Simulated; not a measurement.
# Hg2, r2SCAN: a self-consistent calculation at fixed positions

Program: an electronic-structure code (development build), plane waves with its own PAW datasets. The cell is a known structure type with other elements put in, at an estimated volume. It was generated, and needn't be a real material.

## Input

Lengths are in Å, energies in eV and positions fractional. Keys for the starting density, mixing and convergence are left out.

```yaml
crystal:
  lattice:
    - [1.718573, 2.976652, 0.0]
    - [-1.718573, 2.976652, 0.0]
    - [0.0, 0.0, 5.419436]
  atoms:
    - { symbol: Hg, position: [0.3333, 0.3334, 0.25] }
    - { symbol: Hg, position: [0.6666, 0.6667, 0.75] }
kpoints:
  mp_grid: { grid: [6, 6, 4], shift: [0.0, 0.0, 0.0] }
magnetization:
  spin_polarized: false
scf:
  occupations: { method: fermi_dirac }
  lower_state_search: "off"
hamiltonian:
  pseudopotentials: { kind: paw }
  xc: r2scan
basis:
  ecutwfc: 500
```

## Result

- Free energy: -27655.6311 eV per cell, -13827.8156 eV per atom (its zero depends on the PAW datasets)
- Energy extrapolated to zero smearing: -27655.6274 eV per cell
- Valence electrons: 40
- k-points at the start of the run: 39
- Spin: not polarised

Electrons near each atom are the smooth valence density's integral over a sphere (radii in Å: Hg 1.40). The spheres may overlap, only waves up to 11 Å⁻¹ are summed, and the values aren't ionic charges.

| Atom | Electrons |
|---|---|
| Hg 1 | 18.52 |
| Hg 2 | 18.52 |

Long-wave Fourier components of the smooth valence density, as its integral over the cell times exp(-iG·r), in electrons:

| h k l | d, Å | Re | Im |
|---|---|---|---|
| 0 1 0 | 2.977 | -12.5 | 0.00 |
| 1 0 0 | 2.977 | -12.5 | 0.00 |
| 1 1 0 | 2.977 | -12.5 | 0.00 |
| 0 0 2 | 2.710 | -22.9 | 0.00 |
| 0 1 1 | 2.609 | -19.1 | 0.01 |
| 0 1 -1 | 2.609 | 19.1 | -0.01 |
| 1 0 1 | 2.609 | -19.1 | -0.01 |
| 1 0 -1 | 2.609 | 19.1 | 0.01 |
| 1 1 1 | 2.609 | 19.1 | 0.00 |
| 1 1 -1 | 2.609 | -19.1 | 0.00 |
| 0 1 2 | 2.004 | 7.83 | 0.00 |
| 0 1 -2 | 2.004 | 7.83 | 0.00 |
| 1 0 2 | 2.004 | 7.83 | 0.00 |
| 1 0 -2 | 2.004 | 7.83 | 0.00 |

This state isn't known to be the ground state.
